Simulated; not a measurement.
# Zn2H2Na4, a composed functional: a self-consistent calculation at fixed positions

Program: an electronic-structure code (development build), plane waves with its own PAW datasets. The cell is a known structure type with other elements put in, then strained and with its atoms displaced. It was generated, and needn't be a real material.

## Input

Lengths are in Å, energies in eV and positions fractional. Keys for the starting density, mixing and convergence are left out.

```yaml
crystal:
  lattice:
    - [4.314493, 3.455188, -0.033558]
    - [4.357336, -3.508266, -0.071669]
    - [0.062963, -0.028251, -5.183326]
  atoms:
    - { symbol: Zn, position: [0.741939, 0.260132, 0.760355] }
    - { symbol: Zn, position: [0.233151, 0.781614, 0.245834] }
    - { symbol: H, position: [0.498827, 0.498296, 0.978456] }
    - { symbol: H, position: [0.470731, 0.496386, 0.518295] }
    - { symbol: Na, position: [0.328406, 0.006189, 0.738331] }
    - { symbol: Na, position: [0.706816, 0.98195, 0.254645] }
    - { symbol: Na, position: [0.038488, 0.303982, 0.279642] }
    - { symbol: Na, position: [0.946927, 0.713067, 0.711507] }
kpoints:
  mp_grid: { grid: [4, 4, 4], shift: [0.0, 0.5, 0.5] }
magnetization:
  spin_polarized: false
scf:
  occupations: { method: methfessel_paxton, width: 0.0252 }
  lower_state_search: "off"
hamiltonian:
  pseudopotentials: { kind: paw }
  xc:
    exchange: { pbe: { weight: 1.0, kappa: 0.664, mu: 0.1892 } }
    correlation: pbesol
basis:
  ecutwfc: 420
```

## Result

- Free energy: -12583.7102 eV per cell, -1572.9638 eV per atom (its zero depends on the PAW datasets)
- Energy extrapolated to zero smearing: -12583.7100 eV per cell
- Valence electrons: 62
- k-points at the start of the run: 32
- Spin: not polarised

Electrons near each atom are the smooth valence density's integral over a sphere (radii in Å: Zn 1.40, H 0.66, Na 1.40). The spheres may overlap, only waves up to 11 Å⁻¹ are summed, and the values aren't ionic charges.

| Atom | Electrons |
|---|---|
| Zn 1 | 11.07 |
| Zn 2 | 11.05 |
| H 3 | 0.54 |
| H 4 | 0.54 |
| Na 5 | 8.31 |
| Na 6 | 8.33 |
| Na 7 | 8.30 |
| Na 8 | 8.30 |

Long-wave Fourier components of the smooth valence density, as its integral over the cell times exp(-iG·r), in electrons:

| h k l | d, Å | Re | Im |
|---|---|---|---|
| 0 1 0 | 5.461 | 11.0 | 0.60 |
| 1 0 0 | 5.397 | 8.06 | 1.22 |
| 0 0 1 | 5.182 | -3.19 | 0.10 |
| 1 1 0 | 4.335 | 6.87 | -0.30 |
| 0 1 1 | 3.804 | 6.44 | -2.67 |
| 1 0 1 | 3.751 | -12.1 | -2.85 |
| 1 0 -1 | 3.725 | 6.79 | 3.91 |
| 0 1 -1 | 3.715 | -6.11 | 1.10 |
| 1 -1 0 | 3.481 | -20.2 | -3.01 |
| 1 1 1 | 3.365 | 2.99 | -0.81 |
| 1 1 -1 | 3.286 | 2.44 | 0.29 |
| 1 -1 -1 | 2.904 | -23.7 | 1.08 |
| 1 -1 1 | 2.876 | 22.6 | -0.40 |
| 0 2 0 | 2.731 | -11.9 | 6.23 |

This state isn't known to be the ground state.
